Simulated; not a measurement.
# Ir2, PBE: a self-consistent calculation at fixed positions

Program: an electronic-structure code (development build), plane waves with its own PAW datasets. The system is an isolated atom, molecule or cluster in a periodic box.

## Input

Lengths are in Å, energies in eV and positions fractional. Keys for the starting density, mixing and convergence are left out.

```yaml
crystal:
  lattice:
    - [12.202409, 0.0, 0.0]
    - [0.0, 8.530149, 0.0]
    - [0.0, 0.0, 11.794813]
  atoms:
    - { symbol: Ir, position: [0.056661, 0.788317, 0.231093] }
    - { symbol: Ir, position: [0.832206, 0.932171, 0.420807] }
kpoints:
  mp_grid: { grid: [1, 1, 1], shift: [0.0, 0.0, 0.0] }
magnetization:
  spin_polarized: false
scf:
  occupations: { method: fermi_dirac }
  lower_state_search: "off"
hamiltonian:
  pseudopotentials: { kind: paw }
  xc: pbe
basis:
  ecutwfc: 420
```

## Result

- Free energy: -23855.2522 eV per cell, -11927.6261 eV per atom (its zero depends on the PAW datasets)
- Energy extrapolated to zero smearing: -23854.7724 eV per cell
- Valence electrons: 34
- k-points at the start of the run: 1
- Spin: not polarised

Electrons near each atom are the smooth valence density's integral over a sphere (radii in Å: Ir 1.40). The spheres may overlap, only waves up to 11 Å⁻¹ are summed, and the values aren't ionic charges.

| Atom | Electrons |
|---|---|
| Ir 1 | 15.28 |
| Ir 2 | 15.28 |

Long-wave Fourier components of the smooth valence density, as its integral over the cell times exp(-iG·r), in electrons:

| h k l | d, Å | Re | Im |
|---|---|---|---|
| 1 0 0 | 12.202 | 23.5 | 8.55 |
| 0 0 1 | 11.795 | -12.4 | -24.1 |
| 0 1 0 | 8.530 | 18.1 | 21.8 |
| 1 0 1 | 8.481 | -3.99 | -31.0 |
| 1 0 -1 | 8.481 | -6.31 | 5.81 |
| 1 1 0 | 6.991 | 9.90 | 27.7 |
| 1 -1 0 | 6.991 | 10.7 | -6.24 |
| 0 1 1 | 6.912 | 5.96 | -14.1 |
| 0 1 -1 | 6.912 | -29.3 | 6.40 |
| 2 0 0 | 6.101 | 3.73 | 3.13 |
| 1 1 1 | 6.014 | 18.8 | -20.1 |
| 1 1 -1 | 6.014 | -19.2 | -2.58 |
| 1 -1 1 | 6.014 | -20.9 | -13.3 |
| 1 -1 -1 | 6.014 | -0.26 | -5.10 |

This state isn't known to be the ground state.
